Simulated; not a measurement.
# Sr2GaTaO6, r2SCAN: a self-consistent calculation at fixed positions

Program: an electronic-structure code (development build), plane waves with its own PAW datasets. The cell is strained, with displaced atoms. It was generated, and needn't be a real material.

## Input

Lengths are in Å, energies in eV and positions fractional. Keys for the starting density, mixing and convergence are left out.

```yaml
crystal:
  lattice:
    - [0.041707, 5.663986, 0.037969]
    - [5.602225, 0.041707, -0.007848]
    - [2.827522, 2.825964, -3.905155]
  atoms:
    - { symbol: Sr, position: [0.745819, 0.256496, 0.497811] }
    - { symbol: Sr, position: [0.246093, 0.76685, 0.493979] }
    - { symbol: Ga, position: [0.012523, 0.986339, 0.996244] }
    - { symbol: Ta, position: [0.497822, 0.494627, 0.003636] }
    - { symbol: O, position: [0.261772, 0.253765, 0.511627] }
    - { symbol: O, position: [0.760984, 0.760062, 0.487093] }
    - { symbol: O, position: [0.228259, 0.269995, 0.994758] }
    - { symbol: O, position: [0.275846, 0.772547, 0.998383] }
    - { symbol: O, position: [0.768735, 0.743424, 0.001393] }
    - { symbol: O, position: [0.734205, 0.243692, 0.995813] }
kpoints:
  mp_grid: { grid: [4, 4, 5], shift: [0.5, 0.5, 0.5] }
magnetization:
  spin_polarized: false
scf:
  occupations: { method: cold, width: 0.1996 }
  lower_state_search: "off"
hamiltonian:
  pseudopotentials: { kind: paw }
  xc: r2scan
basis:
  ecutwfc: 500
```

## Result

- Free energy: -24270.8865 eV per cell, -2427.0886 eV per atom (its zero depends on the PAW datasets)
- Energy extrapolated to zero smearing: -24270.8865 eV per cell
- Valence electrons: 82
- k-points at the start of the run: 40
- Spin: not polarised

Electrons near each atom are the smooth valence density's integral over a sphere (radii in Å: Sr 1.40, Ga 1.40, Ta 1.40, O 0.95). The spheres may overlap, only waves up to 11 Å⁻¹ are summed, and the values aren't ionic charges.

| Atom | Electrons |
|---|---|
| Sr 1 | 8.02 |
| Sr 2 | 8.03 |
| Ga 3 | 13.09 |
| Ta 4 | 11.79 |
| O 5 | 5.81 |
| O 6 | 5.79 |
| O 7 | 5.77 |
| O 8 | 5.82 |
| O 9 | 5.78 |
| O 10 | 5.79 |

Long-wave Fourier components of the smooth valence density, as its integral over the cell times exp(-iG·r), in electrons:

| h k l | d, Å | Re | Im |
|---|---|---|---|
| 1 0 0 | 4.621 | 1.40 | -0.87 |
| 0 1 1 | 4.564 | 2.21 | 1.03 |
| 1 0 1 | 4.561 | 2.34 | -0.51 |
| 0 1 0 | 4.551 | 2.24 | 0.57 |
| 1 1 1 | 4.012 | 16.3 | -0.80 |
| 1 -1 0 | 3.953 | 16.3 | -3.02 |
| 0 0 1 | 3.920 | 16.6 | 0.01 |
| 2 0 1 | 2.832 | 15.0 | -1.56 |
| 1 1 0 | 2.814 | 14.2 | 0.54 |
| 0 2 1 | 2.801 | 14.4 | 1.58 |
| 1 -1 -1 | 2.800 | 14.0 | -0.39 |
| 1 1 2 | 2.793 | 14.2 | 1.13 |
| 1 -1 1 | 2.768 | 13.8 | -0.02 |
| 2 1 1 | 2.426 | -1.41 | -0.24 |

This state isn't known to be the ground state.
